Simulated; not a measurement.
# O10Sr2CsTa3, r2SCAN: a self-consistent calculation at fixed positions

Program: an electronic-structure code (development build), plane waves with its own PAW datasets. The cell is strained, with displaced atoms. It was generated, and needn't be a real material.

## Input

Lengths are in Å, energies in eV and positions fractional. Keys for the starting density, mixing and convergence are left out.

```yaml
crystal:
  lattice:
    - [3.93512497, -0.00870184, -0.03683095]
    - [-0.00870184, 3.81375045, 0.04278721]
    - [-0.14675606, 0.17048931, 15.27790747]
  atoms:
    - { symbol: O, position: [0.99918452, 0.49498225, 0.26329612] }
    - { symbol: O, position: [0.51648529, 0.0145762, 0.26343822] }
    - { symbol: O, position: [0.97875855, 0.51501012, 0.74096611] }
    - { symbol: O, position: [0.48963876, 0.01249806, 0.75494025] }
    - { symbol: Sr, position: [0.49427848, 0.49978899, 0.151081] }
    - { symbol: Sr, position: [0.52931961, 0.53442537, 0.85370929] }
    - { symbol: O, position: [0.00737415, 0.99478346, 0.39873488] }
    - { symbol: O, position: [0.99189575, 0.01309451, 0.60167073] }
    - { symbol: Cs, position: [0.49453232, 0.49679564, 0.50870974] }
    - { symbol: Ta, position: [0.98724321, 0.01486023, 0.28700553] }
    - { symbol: Ta, position: [0.98259867, 0.00647416, 0.72051681] }
    - { symbol: O, position: [0.93456175, 0.97215629, 0.13230145] }
    - { symbol: O, position: [0.00238106, 0.97597323, 0.87669455] }
    - { symbol: O, position: [0.99060959, 0.51231618, 0.00069565] }
    - { symbol: O, position: [0.49509606, 0.01889468, 0.01004163] }
    - { symbol: Ta, position: [0.0222206, 0.00586357, 0.00987581] }
kpoints:
  mp_grid: { grid: [5, 5, 2], shift: [0.0, 0.0, 0.5] }
magnetization:
  spin_polarized: false
scf:
  occupations: { method: fermi_dirac }
  lower_state_search: "off"
hamiltonian:
  pseudopotentials: { kind: paw }
  xc: r2scan
basis:
  ecutwfc: 500
```

## Result

- Free energy: -48338.5764 eV per cell, -3021.1610 eV per atom (its zero depends on the PAW datasets)
- Energy extrapolated to zero smearing: -48338.5764 eV per cell
- Valence electrons: 128
- k-points at the start of the run: 25
- Spin: not polarised

Electrons near each atom are the smooth valence density's integral over a sphere (radii in Å: O 0.95, Sr 1.40, Cs 1.40, Ta 1.40). The spheres may overlap, only waves up to 11 Å⁻¹ are summed, and the values aren't ionic charges.

| Atom | Electrons |
|---|---|
| O 1 | 5.91 |
| O 2 | 5.87 |
| O 3 | 5.90 |
| O 4 | 5.84 |
| Sr 5 | 8.10 |
| Sr 6 | 8.13 |
| O 7 | 5.85 |
| O 8 | 5.73 |
| Cs 9 | 6.70 |
| Ta 10 | 12.57 |
| Ta 11 | 12.03 |
| O 12 | 5.82 |
| O 13 | 5.76 |
| O 14 | 5.91 |
| O 15 | 5.87 |
| Ta 16 | 12.30 |

Long-wave Fourier components of the smooth valence density, as the integral over the cell of the density times exp(-iG·r), in electrons:

| h k l | d, Å | Re | Im |
|---|---|---|---|
| 0 0 1 | 15.273 | 19.6 | -0.95 |
| 0 0 2 | 7.636 | -15.6 | -0.12 |
| 0 0 3 | 5.091 | 11.0 | -1.58 |
| 1 0 0 | 3.935 | 28.3 | 4.26 |
| 1 0 -1 | 3.828 | 0.06 | 0.77 |
| 0 0 4 | 3.818 | 24.1 | -6.46 |
| 0 1 0 | 3.813 | 28.4 | 0.47 |
| 1 0 1 | 3.793 | 0.36 | 0.46 |
| 0 1 1 | 3.719 | -0.41 | 1.07 |
| 0 1 -1 | 3.680 | 2.97 | 2.79 |
| 1 0 -2 | 3.525 | -5.54 | -3.94 |
| 1 0 2 | 3.471 | -2.95 | -3.30 |
| 0 1 2 | 3.442 | -5.59 | 0.98 |
| 0 1 -2 | 3.381 | -2.91 | -0.06 |

This state isn't known to be the ground state.
